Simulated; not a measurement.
# Ir3ScB2, PBE: a self-consistent calculation at fixed positions

Program: an electronic-structure code (development build), plane waves with its own PAW datasets. The cell is a known structure type with other elements put in, then strained and with its atoms displaced. It was generated, and needn't be a real material.

## Input

Lengths are in Å, energies in eV and positions fractional. Keys for the starting density, mixing and convergence are left out.

```yaml
crystal:
  lattice:
    - [2.59545, 4.357031, -0.056096]
    - [-2.589878, 4.353814, -0.053864]
    - [-0.001323, -0.037632, 2.981926]
  atoms:
    - { symbol: Ir, position: [0.479844, 0.529065, 0.497132] }
    - { symbol: Ir, position: [0.506969, 0.027927, 0.493927] }
    - { symbol: Ir, position: [0.984678, 0.507423, 0.513802] }
    - { symbol: Sc, position: [0.004066, 0.027367, 0.921837] }
    - { symbol: B, position: [0.283627, 0.403084, 0.896502] }
    - { symbol: B, position: [0.697498, 0.633166, 0.969409] }
kpoints:
  mp_grid: { grid: [4, 4, 6], shift: [0.0, 0.5, 0.0] }
magnetization:
  spin_polarized: false
scf:
  occupations: { method: fermi_dirac }
  lower_state_search: "off"
hamiltonian:
  pseudopotentials: { kind: paw }
  xc: pbe
basis:
  ecutwfc: 420
```

## Result

- Free energy: -38252.7582 eV per cell, -6375.4597 eV per atom (its zero depends on the PAW datasets)
- Energy extrapolated to zero smearing: -38252.7281 eV per cell
- Valence electrons: 68
- k-points at the start of the run: 48
- Spin: not polarised

Electrons near each atom are the smooth valence density's integral over a sphere (radii in Å: Ir 1.40, Sc 1.40, B 1.15). The spheres may overlap, only waves up to 11 Å⁻¹ are summed, and the values aren't ionic charges.

| Atom | Electrons |
|---|---|
| Ir 1 | 17.10 |
| Ir 2 | 16.59 |
| Ir 3 | 17.35 |
| Sc 4 | 9.81 |
| B 5 | 4.37 |
| B 6 | 3.94 |

Long-wave Fourier components of the smooth valence density, as its integral over the cell times exp(-iG·r), in electrons:

| h k l | d, Å | Re | Im |
|---|---|---|---|
| 1 0 0 | 4.458 | -5.97 | -0.11 |
| 0 1 0 | 4.453 | -8.08 | -0.37 |
| 1 1 0 | 4.354 | -6.46 | -0.05 |
| 0 0 1 | 2.981 | -21.7 | 4.59 |
| 1 -1 0 | 2.593 | -1.62 | 1.36 |
| 2 1 0 | 2.534 | -1.36 | -5.12 |
| 1 2 0 | 2.532 | -0.54 | 2.90 |
| 1 0 -1 | 2.494 | 11.8 | -3.52 |
| 0 1 -1 | 2.491 | 10.7 | -1.79 |
| 1 1 -1 | 2.489 | 11.4 | -3.49 |
| 0 1 1 | 2.463 | 11.7 | -0.08 |
| 1 0 1 | 2.463 | 12.5 | 3.36 |
| 1 1 1 | 2.432 | 11.4 | -0.40 |
| 2 0 0 | 2.229 | 23.5 | 2.08 |

This state isn't known to be the ground state.
